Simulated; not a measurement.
# Al8N4C3, PBE: a self-consistent calculation at fixed positions

Program: an electronic-structure code (development build), plane waves with its own PAW datasets. The cell is a crystal's, with a point defect. It was generated, and needn't be a real material.

## Input

Lengths are in Å, energies in eV and positions fractional. Keys for the starting density, mixing and convergence are left out.

```yaml
crystal:
  lattice:
    - [3.298313, 0.047485, -0.029868]
    - [-1.608033, 2.845455, 0.047721]
    - [-0.198164, -1.696359, 19.016786]
  atoms:
    - { symbol: Al, position: [0.091507, 0.207283, 0.29608] }
    - { symbol: "N", position: [0.890701, 0.816203, 0.705182] }
    - { symbol: Al, position: [0.166291, 0.329678, 0.447902] }
    - { symbol: Al, position: [0.847374, 0.703204, 0.543793] }
    - { symbol: "N", position: [0.746932, 0.460662, 0.163753] }
    - { symbol: "N", position: [0.299711, 0.569194, 0.835691] }
    - { symbol: Al, position: [0.788354, 0.573333, 0.324348] }
    - { symbol: Al, position: [0.222581, 0.466366, 0.664233] }
    - { symbol: C, position: [0.8451, 0.647207, 0.437701] }
    - { symbol: C, position: [0.174724, 0.365889, 0.560899] }
    - { symbol: Al, position: [0.711883, 0.400718, 0.05322] }
    - { symbol: "N", position: [0.310236, 0.679974, 0.946899] }
    - { symbol: Al, position: [0.068217, 0.10554, 0.193252] }
    - { symbol: Al, position: [0.914357, 0.829916, 0.815062] }
    - { symbol: C, position: [0.037545, 0.008612, 0.999946] }
kpoints:
  mp_grid: { grid: [6, 6, 1], shift: [0.0, 0.0, 0.0] }
magnetization:
  spin_polarized: false
scf:
  occupations: { method: fermi_dirac }
  lower_state_search: "off"
hamiltonian:
  pseudopotentials: { kind: paw }
  xc: pbe
basis:
  ecutwfc: 420
```

## Result

- Free energy: -6576.4684 eV per cell, -438.4312 eV per atom (its zero depends on the PAW datasets)
- Energy extrapolated to zero smearing: -6576.3802 eV per cell
- Valence electrons: 56
- k-points at the start of the run: 20
- Spin: not polarised

Electrons near each atom are the smooth valence density's integral over a sphere (radii in Å: Al 1.40, N 1.02, C 1.06). The spheres may overlap, only waves up to 11 Å⁻¹ are summed, and the values aren't ionic charges.

| Atom | Electrons |
|---|---|
| Al 1 | 3.48 |
| N 2 | 4.86 |
| Al 3 | 3.30 |
| Al 4 | 3.29 |
| N 5 | 4.92 |
| N 6 | 4.85 |
| Al 7 | 3.16 |
| Al 8 | 2.61 |
| C 9 | 4.12 |
| C 10 | 4.13 |
| Al 11 | 2.28 |
| N 12 | 4.24 |
| Al 13 | 2.99 |
| Al 14 | 2.84 |
| C 15 | 3.47 |

Long-wave Fourier components of the smooth valence density, as its integral over the cell times exp(-iG·r), in electrons:

| h k l | d, Å | Re | Im |
|---|---|---|---|
| 0 0 1 | 19.032 | 0.74 | 2.36 |
| 0 0 2 | 9.516 | 2.00 | 0.52 |
| 0 0 3 | 6.344 | -2.07 | 0.92 |
| 0 0 4 | 4.758 | 2.49 | 4.91 |
| 0 0 5 | 3.807 | 3.32 | 2.92 |
| 0 0 6 | 3.172 | 6.48 | -0.34 |
| 1 0 0 | 2.890 | 6.74 | -1.06 |
| 1 0 -1 | 2.881 | -9.17 | -3.70 |
| 0 1 -1 | 2.861 | 6.09 | 0.82 |
| 0 1 0 | 2.860 | -7.87 | 5.91 |
| 1 0 1 | 2.835 | 2.99 | -2.33 |
| 1 -1 0 | 2.824 | 4.92 | 0.26 |
| 1 0 -2 | 2.809 | -4.91 | -1.74 |
| 1 -1 1 | 2.802 | -9.64 | 3.68 |

This state isn't known to be the ground state.
